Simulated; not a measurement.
# SeTl, PBE: a self-consistent calculation at fixed positions

Program: an electronic-structure code (development build), plane waves with its own PAW datasets. The system is an isolated atom, molecule or cluster in a periodic box.

## Input

Lengths are in Å, energies in eV and positions fractional. Keys for the starting density, mixing and convergence are left out.

```yaml
crystal:
  lattice:
    - [6.536837, 0.0, 0.0]
    - [0.0, 10.55119, 0.0]
    - [0.0, 0.0, 10.057813]
  atoms:
    - { symbol: Se, position: [0.97541, 0.761036, 0.763383] }
    - { symbol: Tl, position: [0.084658, 0.521793, 0.865298] }
kpoints:
  mp_grid: { grid: [1, 1, 1], shift: [0.0, 0.0, 0.0] }
magnetization:
  spin_polarized: false
scf:
  occupations: { method: fermi_dirac }
  lower_state_search: "off"
hamiltonian:
  pseudopotentials: { kind: paw }
  xc: pbe
basis:
  ecutwfc: 420
```

## Result

- Free energy: -16911.5364 eV per cell, -8455.7682 eV per atom (its zero depends on the PAW datasets)
- Energy extrapolated to zero smearing: -16911.4081 eV per cell
- Valence electrons: 29
- k-points at the start of the run: 1
- Spin: not polarised

Electrons near each atom are the smooth valence density's integral over a sphere (radii in Å: Se 1.40, Tl 1.40). The spheres may overlap, only waves up to 11 Å⁻¹ are summed, and the values aren't ionic charges.

| Atom | Electrons |
|---|---|
| Se 1 | 14.69 |
| Tl 2 | 11.14 |

Long-wave Fourier components of the smooth valence density, as its integral over the cell times exp(-iG·r), in electrons:

| h k l | d, Å | Re | Im |
|---|---|---|---|
| 0 1 0 | 10.551 | -10.7 | 17.2 |
| 0 0 1 | 10.058 | 9.22 | 24.5 |
| 0 1 1 | 7.280 | -23.4 | -5.09 |
| 0 1 -1 | 7.280 | 8.77 | 9.54 |
| 1 0 0 | 6.537 | 24.0 | -3.32 |
| 1 1 0 | 5.557 | -9.44 | 20.6 |
| 1 -1 0 | 5.557 | -6.44 | -9.82 |
| 1 0 1 | 5.481 | 8.90 | 17.3 |
| 1 0 -1 | 5.481 | 5.34 | -24.0 |
| 0 2 0 | 5.276 | -4.13 | -0.79 |
| 0 0 2 | 5.029 | -14.8 | 12.3 |
| 1 1 1 | 4.864 | -23.4 | -1.78 |
| 1 1 -1 | 4.864 | 12.9 | 12.2 |
| 1 -1 1 | 4.864 | 4.71 | -2.36 |

This state isn't known to be the ground state.
